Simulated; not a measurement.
# O8W2V2, r2SCAN +U: a self-consistent calculation at fixed positions

Program: an electronic-structure code (development build), plane waves with its own PAW datasets. The cell is a known structure type with other elements put in, at an estimated volume. It was generated, and needn't be a real material.

## Input

Lengths are in Å, energies in eV and positions fractional. Keys for the starting density, mixing and convergence are left out.

```yaml
crystal:
  lattice:
    - [4.85257659, 0.0, 0.0]
    - [0.0, 5.78470332, 0.0]
    - [-0.10337283, 0.0, 5.01880146]
  atoms:
    - { symbol: O, position: [0.2524, 0.3707, 0.3918] }
    - { symbol: O, position: [0.7476, 0.3707, 0.1082] }
    - { symbol: O, position: [0.7476, 0.6293, 0.6082] }
    - { symbol: O, position: [0.2524, 0.6293, 0.8918] }
    - { symbol: O, position: [0.2132, 0.1026, 0.9394] }
    - { symbol: O, position: [0.7868, 0.1026, 0.5606] }
    - { symbol: O, position: [0.7868, 0.8974, 0.0606] }
    - { symbol: O, position: [0.2132, 0.8974, 0.4394] }
    - { symbol: W, position: [0.0, 0.1853, 0.25] }
    - { symbol: W, position: [0.0, 0.8147, 0.75] }
    - { symbol: V, position: [0.5, 0.6866, 0.25] }
    - { symbol: V, position: [0.5, 0.3134, 0.75] }
kpoints:
  mp_grid: { grid: [4, 3, 4], shift: [0.5, 0.0, 0.0] }
magnetization:
  spin_polarized: false
scf:
  occupations: { method: fermi_dirac, width: 0.0802 }
  lower_state_search: "off"
hamiltonian:
  pseudopotentials: { kind: paw }
  xc: r2scan
  hubbard:
    projectors: all-electron-ortho-atomic
    sites: [{ species: V, l: d, u_eff: 1.32 }]
basis:
  ecutwfc: 500
```

## Result

- Free energy: -31178.5900 eV per cell, -2598.2158 eV per atom (its zero depends on the PAW datasets)
- Energy extrapolated to zero smearing: -31178.4879 eV per cell
- Valence electrons: 102
- k-points at the start of the run: 16
- Spin: not polarised

Electrons near each atom are the smooth valence density's integral over a sphere (radii in Å: O 0.95, W 1.40, V 1.40). The spheres may overlap, only waves up to 11 Å⁻¹ are summed, and the values aren't ionic charges.

| Atom | Electrons |
|---|---|
| O 1 | 5.83 |
| O 2 | 5.83 |
| O 3 | 5.83 |
| O 4 | 5.83 |
| O 5 | 5.79 |
| O 6 | 5.79 |
| O 7 | 5.79 |
| O 8 | 5.79 |
| W 9 | 13.61 |
| W 10 | 13.61 |
| V 11 | 11.94 |
| V 12 | 11.94 |

Eigenvalues of the Hubbard occupation matrices (for one spin):

- V 11 3d: 0.09 0.13 0.14 0.59 0.76
- V 12 3d: 0.09 0.13 0.14 0.59 0.76

Long-wave Fourier components of the smooth valence density, as its integral over the cell times exp(-iG·r), in electrons:

| h k l | d, Å | Re | Im |
|---|---|---|---|
| 0 1 0 | 5.785 | 2.81 | 0.00 |
| 1 0 0 | 4.851 | 4.26 | 0.00 |
| 0 1 1 | 3.791 | -3.45 | 0.00 |
| 0 1 -1 | 3.791 | 3.45 | 0.00 |
| 1 1 0 | 3.717 | 18.0 | 0.00 |
| 1 -1 0 | 3.717 | 18.0 | 0.00 |
| 1 1 -1 | 3.010 | 27.6 | 0.00 |
| 1 -1 -1 | 3.010 | -27.6 | 0.00 |
| 1 1 1 | 2.965 | -26.6 | 0.00 |
| 1 -1 1 | 2.965 | 26.6 | 0.00 |
| 0 2 0 | 2.892 | -16.9 | 0.00 |
| 0 0 2 | 2.509 | -11.1 | 0.00 |
| 0 2 1 | 2.506 | -3.20 | 0.00 |
| 0 2 -1 | 2.506 | 3.20 | 0.00 |

This state isn't known to be the ground state.
